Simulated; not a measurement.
# O2Y, PBE: a self-consistent calculation at fixed positions

Program: an electronic-structure code (development build), plane waves with its own PAW datasets. The system is an isolated atom, molecule or cluster in a periodic box.

## Input

Lengths are in Å, energies in eV and positions fractional. Keys for the starting density, mixing and convergence are left out.

```yaml
crystal:
  lattice:
    - [10.790042, 0.0, 0.0]
    - [0.0, 11.097329, 0.0]
    - [0.0, 0.0, 12.394147]
  atoms:
    - { symbol: O, position: [0.430233798, 0.437978858, 0.367531509], spin: 0.3333 }
    - { symbol: "Y", position: [0.501366165, 0.491428685, 0.503440952], spin: 0.3333 }
    - { symbol: O, position: [0.569766202, 0.562021142, 0.632468491], spin: 0.3333 }
kpoints:
  mp_grid: { grid: [1, 1, 1], shift: [0.0, 0.0, 0.0] }
magnetization:
  spin_polarized: true
scf:
  occupations: { method: fermi_dirac, width: 0.0148 }
hamiltonian:
  pseudopotentials: { kind: paw }
  xc: pbe
basis:
  ecutwfc: 420
```

## Result

- Free energy: -4980.4021 eV per cell, -1660.1340 eV per atom (its zero depends on the PAW datasets)
- Energy extrapolated to zero smearing: -4980.4021 eV per cell
- Valence electrons: 23
- k-points at the start of the run: 1
- Spin: collinear
- Total spin moment of the cell: about 1.0 μB

Electrons near each atom are the smooth valence density's integral over a sphere (radii in Å: O 0.95, Y 1.40). The spheres may overlap, only waves up to 11 Å⁻¹ are summed, and the values aren't ionic charges. The spin moments are the program's own, from other spheres that don't overlap.

| Atom | Electrons | Spin moment, μB |
|---|---|---|
| O 1 | 5.51 | 0.45 |
| Y 2 | 9.37 | 0.03 |
| O 3 | 5.52 | 0.42 |

Long-wave Fourier components of the smooth valence density, as its integral over the cell times exp(-iG·r), in electrons:

| h k l | d, Å | Re | Im |
|---|---|---|---|
| 0 0 1 | 12.394 | -18.0 | 0.19 |
| 0 1 0 | 11.097 | -21.2 | -0.48 |
| 1 0 0 | 10.790 | -20.9 | 0.08 |
| 0 1 1 | 8.268 | 13.1 | 0.26 |
| 0 1 -1 | 8.268 | 20.3 | 0.65 |
| 1 0 1 | 8.138 | 12.5 | -0.25 |
| 1 0 -1 | 8.138 | 20.5 | 0.11 |
| 1 1 0 | 7.736 | 17.2 | 0.38 |
| 1 -1 0 | 7.736 | 21.3 | -0.54 |
| 1 1 1 | 6.563 | -7.19 | -0.18 |
| 1 1 -1 | 6.563 | -20.7 | -0.56 |
| 1 -1 1 | 6.563 | -16.2 | 0.69 |
| 1 -1 -1 | 6.563 | -17.1 | 0.33 |
| 0 0 2 | 6.197 | 7.04 | -0.33 |

This state isn't known to be the ground state.
